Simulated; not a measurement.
# Br6Ir2, a composed functional: a self-consistent calculation at fixed positions

Program: an electronic-structure code (development build), plane waves with its own PAW datasets. The cell matches entry 1527188 of the Crystallography Open Database, at 0.978 times its volume per atom.

## Input

Lengths are in Å, energies in eV and positions fractional. Keys for the starting density, mixing and convergence are left out.

```yaml
crystal:
  lattice:
    - [3.12708292, 5.45005881, 0.0]
    - [3.12708292, -5.45005881, 0.0]
    - [2.01790165, 0.0, -5.96161979]
  atoms:
    - { symbol: Br, position: [0.419, 0.075, 0.228] }
    - { symbol: Br, position: [0.925, 0.581, 0.772] }
    - { symbol: Br, position: [0.581, 0.925, 0.772] }
    - { symbol: Br, position: [0.075, 0.419, 0.228] }
    - { symbol: Ir, position: [0.167, 0.833, 0.0] }
    - { symbol: Ir, position: [0.833, 0.167, 0.0] }
    - { symbol: Br, position: [0.233, 0.233, 0.774] }
    - { symbol: Br, position: [0.767, 0.767, 0.226] }
kpoints:
  mp_grid: { grid: [4, 4, 3], shift: [0.5, 0.5, 0.0] }
magnetization:
  spin_polarized: false
scf:
  occupations: { method: fermi_dirac }
  lower_state_search: "off"
hamiltonian:
  pseudopotentials: { kind: paw }
  xc:
    exchange: { pbe: { weight: 1.0, kappa: 0.612, mu: 0.2614 } }
    correlation: lda
basis:
  ecutwfc: 420
```

## Result

- Free energy: -41195.5488 eV per cell, -5149.4436 eV per atom (its zero depends on the PAW datasets)
- Energy extrapolated to zero smearing: -41195.5486 eV per cell
- Valence electrons: 76
- k-points at the start of the run: 16
- Spin: not polarised

Electrons near each atom are the smooth valence density's integral over a sphere (radii in Å: Br 1.40, Ir 1.40). The spheres may overlap, only waves up to 11 Å⁻¹ are summed, and the values aren't ionic charges.

| Atom | Electrons |
|---|---|
| Br 1 | 6.24 |
| Br 2 | 6.24 |
| Br 3 | 6.24 |
| Br 4 | 6.24 |
| Ir 5 | 16.15 |
| Ir 6 | 16.15 |
| Br 7 | 6.21 |
| Br 8 | 6.21 |

Long-wave Fourier components of the smooth valence density, as its integral over the cell times exp(-iG·r), in electrons:

| h k l | d, Å | Re | Im |
|---|---|---|---|
| 0 0 1 | 5.962 | 33.9 | 0.00 |
| 1 -1 0 | 5.450 | -15.5 | 0.00 |
| 0 1 0 | 5.205 | 15.1 | 0.00 |
| 1 0 0 | 5.205 | 15.1 | 0.00 |
| 0 1 1 | 4.618 | 13.8 | 0.00 |
| 1 0 1 | 4.618 | 13.8 | 0.00 |
| 1 -1 1 | 4.022 | -12.4 | 0.00 |
| 1 -1 -1 | 4.022 | -12.4 | 0.00 |
| 0 1 -1 | 3.467 | 10.9 | 0.00 |
| 1 0 -1 | 3.467 | 10.9 | 0.00 |
| 1 -2 0 | 3.097 | -20.2 | 0.00 |
| 2 -1 0 | 3.097 | -20.2 | 0.00 |
| 1 1 1 | 3.074 | 18.7 | 0.00 |
| 0 0 2 | 2.981 | 3.70 | 0.00 |

This state isn't known to be the ground state.
